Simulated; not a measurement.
# Sc2Ru4, a composed functional: a self-consistent calculation at fixed positions

Program: an electronic-structure code (development build), plane waves with its own PAW datasets. The cell is a known structure type with other elements put in, at an estimated volume. It was generated, and needn't be a real material.

## Input

Lengths are in Å, energies in eV and positions fractional. Keys for the starting density, mixing and convergence are left out.

```yaml
crystal:
  lattice:
    - [0.0, 3.624046, 3.624046]
    - [3.624046, 0.0, 3.624046]
    - [3.624046, 3.624046, 0.0]
  atoms:
    - { symbol: Sc, position: [0.0, 0.0, 0.0] }
    - { symbol: Sc, position: [0.25, 0.25, 0.25] }
    - { symbol: Ru, position: [0.625, 0.625, 0.625] }
    - { symbol: Ru, position: [0.125, 0.625, 0.625] }
    - { symbol: Ru, position: [0.625, 0.625, 0.125] }
    - { symbol: Ru, position: [0.625, 0.125, 0.625] }
kpoints:
  mp_grid: { grid: [4, 4, 4], shift: [0.0, 0.0, 0.0] }
magnetization:
  spin_polarized: false
scf:
  occupations: { method: fermi_dirac }
  lower_state_search: "off"
hamiltonian:
  pseudopotentials: { kind: paw }
  xc: { exchange: r2scan, correlation: pbe }
basis:
  ecutwfc: 500
```

## Result

- Free energy: -27843.2559 eV per cell, -4640.5426 eV per atom (its zero depends on the PAW datasets)
- Energy extrapolated to zero smearing: -27843.1508 eV per cell
- Valence electrons: 86
- k-points at the start of the run: 8
- Spin: not polarised

Electrons near each atom are the smooth valence density's integral over a sphere (radii in Å: Sc 1.40, Ru 1.40). The spheres may overlap, only waves up to 11 Å⁻¹ are summed, and the values aren't ionic charges.

| Atom | Electrons |
|---|---|
| Sc 1 | 9.58 |
| Sc 2 | 9.58 |
| Ru 3 | 15.47 |
| Ru 4 | 15.47 |
| Ru 5 | 15.47 |
| Ru 6 | 15.47 |

Long-wave Fourier components of the smooth valence density, as the integral over the cell of the density times exp(-iG·r), in electrons:

| h k l | d, Å | Re | Im |
|---|---|---|---|
| 0 0 1 | 4.185 | -9.27 | 9.27 |
| 0 1 0 | 4.185 | -9.27 | 9.27 |
| 1 0 0 | 4.185 | -9.27 | 9.27 |
| 1 1 1 | 4.185 | -9.27 | -9.27 |
| 0 1 -1 | 2.563 | 10.7 | 0.00 |
| 1 0 -1 | 2.563 | 10.7 | 0.00 |
| 1 1 2 | 2.563 | 10.7 | 0.00 |
| 1 -1 0 | 2.563 | 10.7 | 0.00 |
| 1 2 1 | 2.563 | 10.7 | 0.00 |
| 2 1 1 | 2.563 | 10.7 | 0.00 |
| 0 1 2 | 2.185 | 13.9 | 13.9 |
| 0 2 1 | 2.185 | 13.9 | 13.9 |
| 1 0 2 | 2.185 | 13.9 | 13.9 |
| 1 1 -1 | 2.185 | 13.9 | -13.9 |

This state isn't known to be the ground state.
